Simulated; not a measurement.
# BiH2, BLYP: a self-consistent calculation at fixed positions

Program: an electronic-structure code (development build), plane waves with its own PAW datasets. The system is an isolated atom, molecule or cluster in a periodic box.

## Input

Lengths are in Å, energies in eV and positions fractional. Keys for the starting density, mixing and convergence are left out.

```yaml
crystal:
  lattice:
    - [13.416487, 0.0, 0.0]
    - [0.0, 13.416487, 0.0]
    - [0.0, 0.0, 13.416487]
  atoms:
    - { symbol: Bi, position: [0.5, 0.5, 0.5] }
    - { symbol: H, position: [0.5, 0.5, 0.637422689] }
    - { symbol: H, position: [0.5, 0.5, 0.362577311] }
kpoints:
  mp_grid: { grid: [1, 1, 1], shift: [0.0, 0.0, 0.0] }
magnetization:
  spin_polarized: false
scf:
  occupations: { method: fermi_dirac }
  lower_state_search: "off"
hamiltonian:
  pseudopotentials: { kind: paw }
  xc: blyp
basis:
  ecutwfc: 420
```

## Result

- Free energy: -12452.1941 eV per cell, -4150.7314 eV per atom (its zero depends on the PAW datasets)
- Energy extrapolated to zero smearing: -12451.9879 eV per cell
- Valence electrons: 17
- k-points at the start of the run: 1
- Spin: not polarised

Electrons near each atom are the smooth valence density's integral over a sphere (radii in Å: Bi 1.40, H 0.66). The spheres may overlap, only waves up to 11 Å⁻¹ are summed, and the values aren't ionic charges.

| Atom | Electrons |
|---|---|
| Bi 1 | 12.81 |
| H 2 | 0.59 |
| H 3 | 0.59 |

Long-wave Fourier components of the smooth valence density, as its integral over the cell times exp(-iG·r), in electrons:

| h k l | d, Å | Re | Im |
|---|---|---|---|
| 0 0 1 | 13.416 | -15.6 | 0.00 |
| 0 1 0 | 13.416 | -16.4 | 0.00 |
| 1 0 0 | 13.416 | -16.4 | 0.00 |
| 0 1 1 | 9.487 | 15.1 | 0.00 |
| 0 1 -1 | 9.487 | 15.1 | 0.00 |
| 1 0 1 | 9.487 | 15.1 | 0.00 |
| 1 0 -1 | 9.487 | 15.1 | 0.00 |
| 1 1 0 | 9.487 | 15.8 | 0.00 |
| 1 -1 0 | 9.487 | 15.8 | 0.00 |
| 1 1 1 | 7.746 | -14.5 | 0.00 |
| 1 1 -1 | 7.746 | -14.5 | 0.00 |
| 1 -1 1 | 7.746 | -14.5 | 0.00 |
| 1 -1 -1 | 7.746 | -14.5 | 0.00 |
| 0 0 2 | 6.708 | 12.5 | 0.00 |

This state isn't known to be the ground state.
